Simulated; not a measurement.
# N2Zn2Li2, PBE: a self-consistent calculation at fixed positions

Program: an electronic-structure code (development build), plane waves with its own PAW datasets. The cell is strained, with displaced atoms. It was generated, and needn't be a real material.

## Input

Lengths are in Å, energies in eV and positions fractional. Keys for the starting density, mixing and convergence are left out.

```yaml
crystal:
  lattice:
    - [-2.45081, 4.854454, 2.438947]
    - [2.433038, -0.008428, 2.43803]
    - [2.441696, 2.431213, -0.017085]
  atoms:
    - { symbol: "N", position: [0.001735, 0.99317, 0.008289] }
    - { symbol: "N", position: [0.496625, 0.508037, 0.992011] }
    - { symbol: Zn, position: [0.374571, 0.113964, 0.75475] }
    - { symbol: Zn, position: [0.881797, 0.633046, 0.751942] }
    - { symbol: Li, position: [0.128212, 0.363998, 0.254788] }
    - { symbol: Li, position: [0.621805, 0.888009, 0.242116] }
kpoints:
  mp_grid: { grid: [3, 6, 6], shift: [0.0, 0.5, 0.0] }
magnetization:
  spin_polarized: false
scf:
  occupations: { method: fermi_dirac }
  lower_state_search: "off"
hamiltonian:
  pseudopotentials: { kind: paw }
  xc: pbe
basis:
  ecutwfc: 420
```

## Result

- Free energy: -7816.9530 eV per cell, -1302.8255 eV per atom (its zero depends on the PAW datasets)
- Energy extrapolated to zero smearing: -7816.9529 eV per cell
- Valence electrons: 40
- k-points at the start of the run: 54
- Spin: not polarised

Electrons near each atom are the smooth valence density's integral over a sphere (radii in Å: N 1.02, Zn 1.40, Li 1.40). The spheres may overlap, only waves up to 11 Å⁻¹ are summed, and the values aren't ionic charges.

| Atom | Electrons |
|---|---|
| N 1 | 4.84 |
| N 2 | 4.83 |
| Zn 3 | 11.73 |
| Zn 4 | 11.67 |
| Li 5 | 3.80 |
| Li 6 | 3.73 |

Long-wave Fourier components of the smooth valence density, as the integral over the cell of the density times exp(-iG·r), in electrons:

| h k l | d, Å | Re | Im |
|---|---|---|---|
| 1 0 0 | 5.636 | 0.26 | -0.57 |
| 0 1 0 | 2.948 | 0.89 | 0.83 |
| 1 0 1 | 2.942 | 0.01 | -0.15 |
| 0 1 1 | 2.937 | -0.69 | 0.48 |
| 0 0 1 | 2.830 | 7.01 | 12.6 |
| 2 0 0 | 2.818 | 7.26 | 12.7 |
| 1 -1 0 | 2.817 | 6.10 | -12.6 |
| 1 1 1 | 2.804 | 6.05 | -12.5 |
| 1 1 0 | 2.447 | -12.6 | 0.19 |
| 1 -1 -1 | 2.442 | -12.7 | 0.20 |
| 2 0 1 | 2.431 | -12.6 | 0.92 |
| 1 0 -1 | 2.252 | -0.35 | -0.10 |
| 2 -1 0 | 2.236 | 0.43 | -0.51 |
| 2 1 1 | 2.228 | -0.99 | -1.10 |

This state isn't known to be the ground state.
